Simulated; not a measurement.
# MoRb2F6, r2SCAN +U: a self-consistent calculation at fixed positions

Program: an electronic-structure code (development build), plane waves with its own PAW datasets. The cell is a known structure type with other elements put in, at an estimated volume. It was generated, and needn't be a real material.

## Input

Lengths are in Å, energies in eV and positions fractional. Keys for the starting density, mixing and convergence are left out.

```yaml
crystal:
  lattice:
    - [0.0, 4.28848281, 4.28848281]
    - [4.28848281, 0.0, 4.28848281]
    - [4.28848281, 4.28848281, 0.0]
  atoms:
    - { symbol: Mo, position: [0.0, 0.0, 0.0], spin: 2.0 }
    - { symbol: Rb, position: [0.25, 0.25, 0.25] }
    - { symbol: Rb, position: [0.75, 0.75, 0.75] }
    - { symbol: F, position: [0.776148616, 0.223851384, 0.223851384] }
    - { symbol: F, position: [0.223851384, 0.776148616, 0.776148616] }
    - { symbol: F, position: [0.223851384, 0.776148616, 0.223851384] }
    - { symbol: F, position: [0.776148616, 0.223851384, 0.776148616] }
    - { symbol: F, position: [0.223851384, 0.223851384, 0.776148616] }
    - { symbol: F, position: [0.776148616, 0.776148616, 0.223851384] }
kpoints:
  mp_grid: { grid: [4, 4, 4], shift: [0.0, 0.0, 0.0] }
magnetization:
  spin_polarized: true
scf:
  occupations: { method: fermi_dirac }
hamiltonian:
  pseudopotentials: { kind: paw }
  xc: r2scan
  hubbard:
    projectors: all-electron-ortho-atomic
    sites: [{ species: Mo, l: d, u_eff: 2.38 }]
basis:
  ecutwfc: 500
```

## Result

- Free energy: -16389.2509 eV per cell, -1821.0279 eV per atom (its zero depends on the PAW datasets)
- Energy extrapolated to zero smearing: -16389.2507 eV per cell
- Valence electrons: 74
- k-points at the start of the run: 36 (the crystal's symmetry wasn't imposed)
- Spin: collinear
- Total spin moment of the cell: about 2.0 μB

Electrons near each atom are the smooth valence density's integral over a sphere (radii in Å: Mo 1.40, Rb 1.40, F 0.96). The spheres may overlap, only waves up to 11 Å⁻¹ are summed, and the values aren't ionic charges. The spin moments are the program's own, from other spheres that don't overlap.

| Atom | Electrons | Spin moment, μB |
|---|---|---|
| Mo 1 | 13.53 | 1.05 |
| Rb 2 | 7.45 | 0.00 |
| Rb 3 | 7.45 | 0.00 |
| F 4 | 6.78 | 0.04 |
| F 5 | 6.78 | 0.04 |
| F 6 | 6.78 | 0.04 |
| F 7 | 6.78 | 0.04 |
| F 8 | 6.78 | 0.04 |
| F 9 | 6.78 | 0.04 |

Eigenvalues of the Hubbard occupation matrices (spin up; spin down):

- Mo 1 4d: 0.23 0.30 0.30 0.98 0.98; 0.17 0.17 0.20 0.28 0.28

Long-wave Fourier components of the smooth valence density, as its integral over the cell times exp(-iG·r), in electrons:

| h k l | d, Å | Re | Im |
|---|---|---|---|
| 0 0 1 | 4.952 | 16.9 | 0.00 |
| 0 1 0 | 4.952 | 16.9 | 0.00 |
| 1 0 0 | 4.952 | 16.9 | 0.00 |
| 1 1 1 | 4.952 | 16.9 | 0.00 |
| 0 1 1 | 4.288 | 11.4 | 0.00 |
| 1 0 1 | 4.288 | 11.4 | 0.00 |
| 1 1 0 | 4.288 | 11.4 | 0.00 |
| 0 1 -1 | 3.032 | 6.25 | 0.00 |
| 1 0 -1 | 3.032 | 6.11 | 0.00 |
| 1 1 2 | 3.032 | 6.10 | 0.00 |
| 1 2 1 | 3.032 | 6.25 | 0.00 |
| 1 -1 0 | 3.032 | 6.25 | 0.00 |
| 2 1 1 | 3.032 | 6.10 | 0.00 |
| 0 1 2 | 2.586 | 4.87 | 0.00 |

This state isn't known to be the ground state.
